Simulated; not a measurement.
# Se2O6Pb2, a composed functional: a self-consistent calculation at fixed positions

Program: an electronic-structure code (development build), plane waves with its own PAW datasets. The cell is strained, with displaced atoms. It was generated, and needn't be a real material.

## Input

Lengths are in Å, energies in eV and positions fractional. Keys for the starting density, mixing and convergence are left out.

```yaml
crystal:
  lattice:
    - [4.382789, 0.028041, 0.005491]
    - [0.034035, 5.344078, -0.165716]
    - [-1.795477, -0.202391, 6.083432]
  atoms:
    - { symbol: Se, position: [0.11462, 0.755135, 0.177606] }
    - { symbol: Se, position: [0.908589, 0.244314, 0.819822] }
    - { symbol: O, position: [0.727207, 0.755083, 0.137554] }
    - { symbol: O, position: [0.254421, 0.281975, 0.89651] }
    - { symbol: Pb, position: [0.652537, 0.253856, 0.293048] }
    - { symbol: Pb, position: [0.363499, 0.740606, 0.720234] }
    - { symbol: O, position: [0.207789, 0.501311, 0.338477] }
    - { symbol: O, position: [0.821327, 0.989947, 0.656904] }
    - { symbol: O, position: [0.795595, 0.500431, 0.68129] }
    - { symbol: O, position: [0.185441, 0.985743, 0.333401] }
kpoints:
  mp_grid: { grid: [4, 4, 3], shift: [0.5, 0.5, 0.0] }
magnetization:
  spin_polarized: false
scf:
  occupations: { method: fermi_dirac, width: 0.011 }
  lower_state_search: "off"
hamiltonian:
  pseudopotentials: { kind: paw }
  xc: { exchange: r2scan, correlation: pbe }
basis:
  ecutwfc: 500
```

## Result

- Free energy: -38197.7828 eV per cell, -3819.7783 eV per atom (its zero depends on the PAW datasets)
- Energy extrapolated to zero smearing: -38197.7828 eV per cell
- Valence electrons: 96
- k-points at the start of the run: 24
- Spin: not polarised

Electrons near each atom are the smooth valence density's integral over a sphere (radii in Å: Se 1.40, O 0.95, Pb 1.40). The spheres may overlap, only waves up to 11 Å⁻¹ are summed, and the values aren't ionic charges.

| Atom | Electrons |
|---|---|
| Se 1 | 17.89 |
| Se 2 | 18.40 |
| O 3 | 5.87 |
| O 4 | 6.16 |
| Pb 5 | 11.78 |
| Pb 6 | 11.80 |
| O 7 | 5.80 |
| O 8 | 5.88 |
| O 9 | 5.87 |
| O 10 | 6.08 |

Long-wave Fourier components of the smooth valence density, as its integral over the cell times exp(-iG·r), in electrons:

| h k l | d, Å | Re | Im |
|---|---|---|---|
| 0 0 1 | 6.077 | 3.92 | -0.43 |
| 0 1 0 | 5.336 | -0.95 | 1.03 |
| 1 0 0 | 4.205 | 14.3 | -0.93 |
| 0 1 -1 | 4.140 | -11.7 | 1.30 |
| 1 0 -1 | 4.030 | 15.5 | -2.81 |
| 0 1 1 | 3.891 | 10.2 | -1.66 |
| 1 -1 0 | 3.311 | -14.9 | 3.11 |
| 1 1 0 | 3.294 | 19.6 | -0.58 |
| 1 1 -1 | 3.273 | -28.7 | 0.14 |
| 1 -1 -1 | 3.161 | 28.0 | -0.25 |
| 1 0 1 | 3.076 | -2.78 | -0.70 |
| 0 0 2 | 3.038 | -35.2 | 1.30 |
| 1 0 -2 | 2.877 | -13.0 | -2.09 |
| 0 1 -2 | 2.714 | -29.0 | -0.64 |

This state isn't known to be the ground state.
